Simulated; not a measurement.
# Ge8Ca4Be8, a composed functional: a self-consistent calculation at fixed positions

Program: an electronic-structure code (development build), plane waves with its own PAW datasets. The cell is strained, with displaced atoms. It was generated, and needn't be a real material.

## Input

Lengths are in Å, energies in eV and positions fractional. Keys for the starting density, mixing and convergence are left out.

```yaml
crystal:
  lattice:
    - [8.124904, -0.099953, -0.022071]
    - [-0.049977, 4.034289, -0.07162]
    - [4.03522, -0.22671, 10.052308]
  atoms:
    - { symbol: Ge, position: [0.428151, 0.219469, 0.386656] }
    - { symbol: Ge, position: [0.941843, 0.225063, 0.356989] }
    - { symbol: Ge, position: [0.036192, 0.737077, 0.649292] }
    - { symbol: Ge, position: [0.600378, 0.762061, 0.634476] }
    - { symbol: Ca, position: [0.275312, 0.244876, 0.738625] }
    - { symbol: Ca, position: [0.764381, 0.281396, 0.754081] }
    - { symbol: Ca, position: [0.218449, 0.722916, 0.257273] }
    - { symbol: Ca, position: [0.743453, 0.77462, 0.252247] }
    - { symbol: Be, position: [0.071221, 0.253619, 0.108819] }
    - { symbol: Be, position: [0.556492, 0.263781, 0.12525] }
    - { symbol: Be, position: [0.422696, 0.749796, 0.910763] }
    - { symbol: Be, position: [0.928122, 0.718074, 0.895963] }
    - { symbol: Ge, position: [0.371493, 0.263429, 0.994288] }
    - { symbol: Ge, position: [0.841267, 0.22992, 0.018315] }
    - { symbol: Ge, position: [0.139406, 0.712562, 0.00263] }
    - { symbol: Ge, position: [0.626105, 0.715169, 0.99941] }
    - { symbol: Be, position: [0.095313, 0.276428, 0.527874] }
    - { symbol: Be, position: [0.620827, 0.262898, 0.495446] }
    - { symbol: Be, position: [0.373379, 0.786654, 0.502141] }
    - { symbol: Be, position: [0.874802, 0.761462, 0.493644] }
kpoints:
  mp_grid: { grid: [3, 5, 2], shift: [0.5, 0.5, 0.0] }
magnetization:
  spin_polarized: false
scf:
  occupations: { method: gaussian, width: 0.0391 }
  lower_state_search: "off"
hamiltonian:
  pseudopotentials: { kind: paw }
  xc: { exchange: r2scan, correlation: pbe }
basis:
  ecutwfc: 500
```

## Result

- Free energy: -42455.6187 eV per cell, -2122.7809 eV per atom (its zero depends on the PAW datasets)
- Energy extrapolated to zero smearing: -42455.6172 eV per cell
- Valence electrons: 168
- k-points at the start of the run: 16
- Spin: not polarised

Electrons near each atom are the smooth valence density's integral over a sphere (radii in Å: Ge 1.40, Ca 1.40, Be 1.31). The spheres may overlap, only waves up to 11 Å⁻¹ are summed, and the values aren't ionic charges.

| Atom | Electrons |
|---|---|
| Ge 1 | 13.17 |
| Ge 2 | 13.15 |
| Ge 3 | 13.17 |
| Ge 4 | 13.12 |
| Ca 5 | 8.42 |
| Ca 6 | 8.52 |
| Ca 7 | 8.42 |
| Ca 8 | 8.46 |
| Be 9 | 2.12 |
| Be 10 | 2.04 |
| Be 11 | 2.33 |
| Be 12 | 2.00 |
| Ge 13 | 13.30 |
| Ge 14 | 13.22 |
| Ge 15 | 13.30 |
| Ge 16 | 13.24 |
| Be 17 | 1.79 |
| Be 18 | 1.80 |
| Be 19 | 1.79 |
| Be 20 | 1.89 |

Long-wave Fourier components of the smooth valence density, as its integral over the cell times exp(-iG·r), in electrons:

| h k l | d, Å | Re | Im |
|---|---|---|---|
| 0 0 1 | 10.059 | 15.6 | 0.20 |
| 1 0 0 | 7.548 | 0.80 | 4.82 |
| 1 0 1 | 7.516 | -3.94 | -2.86 |
| 1 0 -1 | 5.187 | -0.15 | 1.60 |
| 1 0 2 | 5.156 | -3.28 | -5.21 |
| 0 0 2 | 5.029 | 17.0 | -2.23 |
| 2 0 1 | 4.061 | -7.82 | -2.17 |
| 0 1 0 | 4.032 | -2.25 | -0.23 |
| 0 1 -1 | 3.789 | 1.89 | 4.95 |
| 2 0 0 | 3.774 | -1.51 | 0.28 |
| 2 0 2 | 3.758 | -17.0 | 4.07 |
| 0 1 1 | 3.697 | -16.7 | -3.13 |
| 1 0 -2 | 3.614 | -14.6 | 1.64 |
| 1 -1 1 | 3.607 | 3.55 | 5.34 |

This state isn't known to be the ground state.
